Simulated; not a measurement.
# K2ScF6Na, PBE: a self-consistent calculation at fixed positions

Program: an electronic-structure code (development build), plane waves with its own PAW datasets. The cell is strained, with displaced atoms. It was generated, and needn't be a real material.

## Input

Lengths are in Å, energies in eV and positions fractional. Keys for the starting density, mixing and convergence are left out.

```yaml
crystal:
  lattice:
    - [-0.05608, 4.559565, 4.196546]
    - [4.076755, 0.156776, 3.98369]
    - [4.283052, 4.553006, -0.049521]
  atoms:
    - { symbol: K, position: [0.244903, 0.255908, 0.225435] }
    - { symbol: K, position: [0.767843, 0.75791, 0.736039] }
    - { symbol: Sc, position: [0.969601, 0.018484, 0.03691] }
    - { symbol: F, position: [0.75431, 0.203161, 0.267724] }
    - { symbol: F, position: [0.222329, 0.789014, 0.243627] }
    - { symbol: F, position: [0.229764, 0.739481, 0.809037] }
    - { symbol: F, position: [0.800904, 0.207612, 0.784904] }
    - { symbol: F, position: [0.21364, 0.265812, 0.759212] }
    - { symbol: F, position: [0.768605, 0.780499, 0.227401] }
    - { symbol: Na, position: [0.479449, 0.52915, 0.507773] }
kpoints:
  mp_grid: { grid: [4, 4, 4], shift: [0.0, 0.5, 0.0] }
magnetization:
  spin_polarized: false
scf:
  occupations: { method: fermi_dirac }
  lower_state_search: "off"
hamiltonian:
  pseudopotentials: { kind: paw }
  xc: pbe
basis:
  ecutwfc: 420
```

## Result

- Free energy: -11563.0738 eV per cell, -1156.3074 eV per atom (its zero depends on the PAW datasets)
- Energy extrapolated to zero smearing: -11563.0738 eV per cell
- Valence electrons: 80
- k-points at the start of the run: 32
- Spin: not polarised

Electrons near each atom are the smooth valence density's integral over a sphere (radii in Å: K 1.40, Sc 1.40, F 0.96, Na 1.40). The spheres may overlap, only waves up to 11 Å⁻¹ are summed, and the values aren't ionic charges.

| Atom | Electrons |
|---|---|
| K 1 | 7.82 |
| K 2 | 7.81 |
| Sc 3 | 11.16 |
| F 4 | 6.81 |
| F 5 | 6.72 |
| F 6 | 6.72 |
| F 7 | 6.75 |
| F 8 | 6.73 |
| F 9 | 6.79 |
| Na 10 | 8.46 |

Long-wave Fourier components of the smooth valence density, as its integral over the cell times exp(-iG·r), in electrons:

| h k l | d, Å | Re | Im |
|---|---|---|---|
| 1 0 0 | 5.030 | 8.12 | 0.33 |
| 0 0 1 | 5.016 | 5.61 | -1.89 |
| 1 1 1 | 4.921 | 4.36 | -0.89 |
| 0 1 0 | 4.693 | 6.05 | 0.71 |
| 1 0 1 | 4.473 | 16.1 | -0.04 |
| 0 1 1 | 4.200 | 14.7 | -6.92 |
| 1 1 0 | 4.106 | 15.1 | 4.43 |
| 1 1 2 | 3.119 | 13.1 | 3.45 |
| 2 1 1 | 3.087 | 13.5 | 3.07 |
| 1 0 -1 | 3.035 | 12.3 | -0.94 |
| 1 -1 0 | 3.007 | 12.8 | 8.47 |
| 0 1 -1 | 2.967 | 11.8 | 3.75 |
| 1 2 1 | 2.846 | 11.6 | -4.76 |
| 2 1 2 | 2.700 | 0.70 | 0.43 |

This state isn't known to be the ground state.
